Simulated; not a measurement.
# YbS2Y, r2SCAN: a self-consistent calculation at fixed positions

Program: an electronic-structure code (development build), plane waves with its own PAW datasets. The cell is a known structure type with other elements put in, at an estimated volume. It was generated, and needn't be a real material.

## Input

Lengths are in Å, energies in eV and positions fractional. Keys for the starting density, mixing and convergence are left out.

```yaml
crystal:
  lattice:
    - [3.998712, 0.0, 0.0]
    - [-1.999356, 3.462988, 0.0]
    - [-1.999356, 1.154329, 6.743107]
  atoms:
    - { symbol: Yb, position: [0.0, 0.0, 0.0] }
    - { symbol: S, position: [0.25723, 0.74277, 0.77169] }
    - { symbol: S, position: [0.74277, 0.25723, 0.22831] }
    - { symbol: "Y", position: [0.5, 0.5, 0.5] }
kpoints:
  mp_grid: { grid: [5, 5, 3], shift: [0.0, 0.0, 0.0] }
magnetization:
  spin_polarized: false
scf:
  occupations: { method: fermi_dirac }
  lower_state_search: standard
hamiltonian:
  pseudopotentials: { kind: paw }
  xc: r2scan
basis:
  ecutwfc: 500
```

## Result

- Free energy: -19486.3412 eV per cell, -4871.5853 eV per atom (its zero depends on the PAW datasets)
- Energy extrapolated to zero smearing: -19486.3033 eV per cell
- Valence electrons: 47
- k-points at the start of the run: 24
- Spin: not polarised

Electrons near each atom are the smooth valence density's integral over a sphere (radii in Å: Yb 1.40, S 1.32, Y 1.40). The spheres may overlap, only waves up to 11 Å⁻¹ are summed, and the values aren't ionic charges.

| Atom | Electrons |
|---|---|
| Yb 1 | 22.10 |
| S 2 | 5.44 |
| S 3 | 5.44 |
| Y 4 | 8.75 |

Long-wave Fourier components of the smooth valence density, as its integral over the cell times exp(-iG·r), in electrons:

| h k l | d, Å | Re | Im |
|---|---|---|---|
| 0 0 1 | 6.743 | 14.1 | 0.00 |
| 0 1 0 | 3.413 | 11.4 | 0.00 |
| 1 0 0 | 3.413 | 11.4 | 0.00 |
| 1 -1 -1 | 3.413 | 11.4 | 0.00 |
| 0 0 2 | 3.372 | 17.3 | 0.00 |
| 0 1 1 | 3.276 | 16.9 | 0.00 |
| 1 0 -1 | 3.276 | 16.9 | 0.00 |
| 1 -1 0 | 3.276 | 16.9 | 0.00 |
| 0 1 -1 | 2.857 | 25.7 | 0.00 |
| 1 0 1 | 2.857 | 25.7 | 0.00 |
| 1 -1 -2 | 2.857 | 25.7 | 0.00 |
| 0 1 2 | 2.631 | 9.80 | 0.00 |
| 1 0 -2 | 2.631 | 9.80 | 0.00 |
| 1 -1 1 | 2.631 | 9.80 | 0.00 |

This state isn't known to be the ground state.
